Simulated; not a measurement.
# H6Pd4Sn2, PBE: a self-consistent calculation at fixed positions

Program: an electronic-structure code (development build), plane waves with its own PAW datasets. The cell is a known structure type with other elements put in, then strained and with its atoms displaced. It was generated, and needn't be a real material.

## Input

Lengths are in Å, energies in eV and positions fractional. Keys for the starting density, mixing and convergence are left out.

```yaml
crystal:
  lattice:
    - [0.008594, 5.373013, 0.005405]
    - [5.258037, -2.67809, -0.029005]
    - [1.311585, 2.682005, -6.541907]
  atoms:
    - { symbol: H, position: [0.927139, 0.133118, 0.266086] }
    - { symbol: H, position: [0.082797, 0.88325, 0.731255] }
    - { symbol: H, position: [0.257006, 0.511508, 0.492273] }
    - { symbol: H, position: [0.766468, 0.526238, 0.494678] }
    - { symbol: Pd, position: [0.202042, 0.295259, 0.866184] }
    - { symbol: Pd, position: [0.793799, 0.709459, 0.127164] }
    - { symbol: Sn, position: [0.055326, 0.443635, 0.31095] }
    - { symbol: Sn, position: [0.934712, 0.540805, 0.689865] }
    - { symbol: Pd, position: [0.637639, 0.934146, 0.672695] }
    - { symbol: Pd, position: [0.365395, 0.057639, 0.321954] }
    - { symbol: H, position: [0.316152, 0.695021, 0.089081] }
    - { symbol: H, position: [0.705607, 0.321225, 0.907744] }
kpoints:
  mp_grid: { grid: [4, 4, 3], shift: [0.0, 0.0, 0.0] }
magnetization:
  spin_polarized: false
scf:
  occupations: { method: fermi_dirac }
  lower_state_search: "off"
hamiltonian:
  pseudopotentials: { kind: paw }
  xc: pbe
basis:
  ecutwfc: 420
```

## Result

- Free energy: -40024.5803 eV per cell, -3335.3817 eV per atom (its zero depends on the PAW datasets)
- Energy extrapolated to zero smearing: -40024.5224 eV per cell
- Valence electrons: 106
- k-points at the start of the run: 26
- Spin: not polarised

Electrons near each atom are the smooth valence density's integral over a sphere (radii in Å: H 0.66, Pd 1.40, Sn 1.40). The spheres may overlap, only waves up to 11 Å⁻¹ are summed, and the values aren't ionic charges.

| Atom | Electrons |
|---|---|
| H 1 | 0.60 |
| H 2 | 0.55 |
| H 3 | 0.62 |
| H 4 | 0.62 |
| Pd 5 | 16.95 |
| Pd 6 | 16.94 |
| Sn 7 | 12.48 |
| Sn 8 | 12.49 |
| Pd 9 | 16.92 |
| Pd 10 | 16.92 |
| H 11 | 0.58 |
| H 12 | 0.62 |

Long-wave Fourier components of the smooth valence density, as its integral over the cell times exp(-iG·r), in electrons:

| h k l | d, Å | Re | Im |
|---|---|---|---|
| 0 0 1 | 6.538 | -1.94 | 0.18 |
| 0 1 0 | 5.155 | -2.22 | -0.02 |
| 1 0 1 | 4.620 | -0.09 | 0.47 |
| 1 -1 0 | 4.613 | -1.63 | 1.36 |
| 0 1 1 | 4.513 | -4.62 | -0.86 |
| 1 0 0 | 4.357 | 9.42 | 0.88 |
| 1 -1 1 | 4.341 | 4.43 | 0.33 |
| 0 1 -1 | 3.703 | -12.8 | 1.24 |
| 1 -1 -1 | 3.377 | 41.6 | -1.04 |
| 1 0 2 | 3.375 | 39.0 | 1.81 |
| 0 0 2 | 3.269 | -28.4 | -0.39 |
| 1 0 -1 | 3.081 | 10.5 | -0.49 |
| 1 -1 2 | 3.073 | 10.6 | -1.10 |
| 0 1 2 | 3.052 | 31.2 | 0.98 |

This state isn't known to be the ground state.
